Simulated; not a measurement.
# Ru2HoGe2, PBE: a self-consistent calculation at fixed positions

Program: an electronic-structure code (development build), plane waves with its own PAW datasets. The cell is a known structure type with other elements put in, then strained and with its atoms displaced. It was generated, and needn't be a real material.

## Input

Lengths are in Å, energies in eV and positions fractional. Keys for the starting density, mixing and convergence are left out.

```yaml
crystal:
  lattice:
    - [0.156366, 4.221917, 0.042975]
    - [4.29054, 0.156366, -0.047727]
    - [2.278459, 2.139612, -4.917589]
  atoms:
    - { symbol: Ru, position: [0.717346, 0.244414, 0.479831], spin: 2.0 }
    - { symbol: Ru, position: [0.286866, 0.783365, 0.486494], spin: 2.0 }
    - { symbol: Ho, position: [0.05449, 0.060564, 0.974219], spin: 4.0 }
    - { symbol: Ge, position: [0.351786, 0.441582, 0.243895] }
    - { symbol: Ge, position: [0.614119, 0.66028, 0.708964] }
kpoints:
  mp_grid: { grid: [5, 5, 4], shift: [0.5, 0.0, 0.5] }
magnetization:
  spin_polarized: true
scf:
  occupations: { method: fermi_dirac }
hamiltonian:
  pseudopotentials: { kind: paw }
  xc: pbe
basis:
  ecutwfc: 420
```

## Result

- Free energy: -31668.2230 eV per cell, -6333.6446 eV per atom (its zero depends on the PAW datasets)
- Energy extrapolated to zero smearing: -31668.1412 eV per cell
- Valence electrons: 81
- k-points at the start of the run: 50
- Spin: collinear
- Total spin moment of the cell: about 3.6 μB

Electrons near each atom are the smooth valence density's integral over a sphere (radii in Å: Ru 1.40, Ho 1.40, Ge 1.40). The spheres may overlap, only waves up to 11 Å⁻¹ are summed, and the values aren't ionic charges. The spin moments are the program's own, from other spheres that don't overlap.

| Atom | Electrons | Spin moment, μB |
|---|---|---|
| Ru 1 | 15.45 | 0.01 |
| Ru 2 | 15.57 | 0.01 |
| Ho 3 | 18.84 | 3.58 |
| Ge 4 | 13.50 | 0.00 |
| Ge 5 | 13.82 | 0.00 |

Long-wave Fourier components of the smooth valence density, as the integral over the cell of the density times exp(-iG·r), in electrons:

| h k l | d, Å | Re | Im |
|---|---|---|---|
| 0 0 1 | 4.913 | -11.7 | -0.37 |
| 0 1 1 | 3.959 | 0.13 | -1.44 |
| 1 0 0 | 3.902 | -5.22 | -6.84 |
| 0 1 0 | 3.891 | 1.29 | -0.73 |
| 1 0 1 | 3.842 | 7.04 | -5.93 |
| 1 1 1 | 3.120 | 12.4 | -8.79 |
| 1 -1 0 | 2.898 | 11.6 | 6.96 |
| 1 1 2 | 2.635 | 22.0 | -3.45 |
| 1 1 0 | 2.632 | 26.1 | -9.90 |
| 0 1 2 | 2.631 | 30.9 | -0.71 |
| 1 0 -1 | 2.613 | 28.2 | -6.85 |
| 0 1 -1 | 2.572 | 19.9 | -11.6 |
| 1 0 2 | 2.559 | 21.0 | 4.61 |
| 1 -1 -1 | 2.530 | 23.8 | -3.19 |

This state isn't known to be the ground state. An open f shell has many self-consistent states, and a run often ends in a higher one.
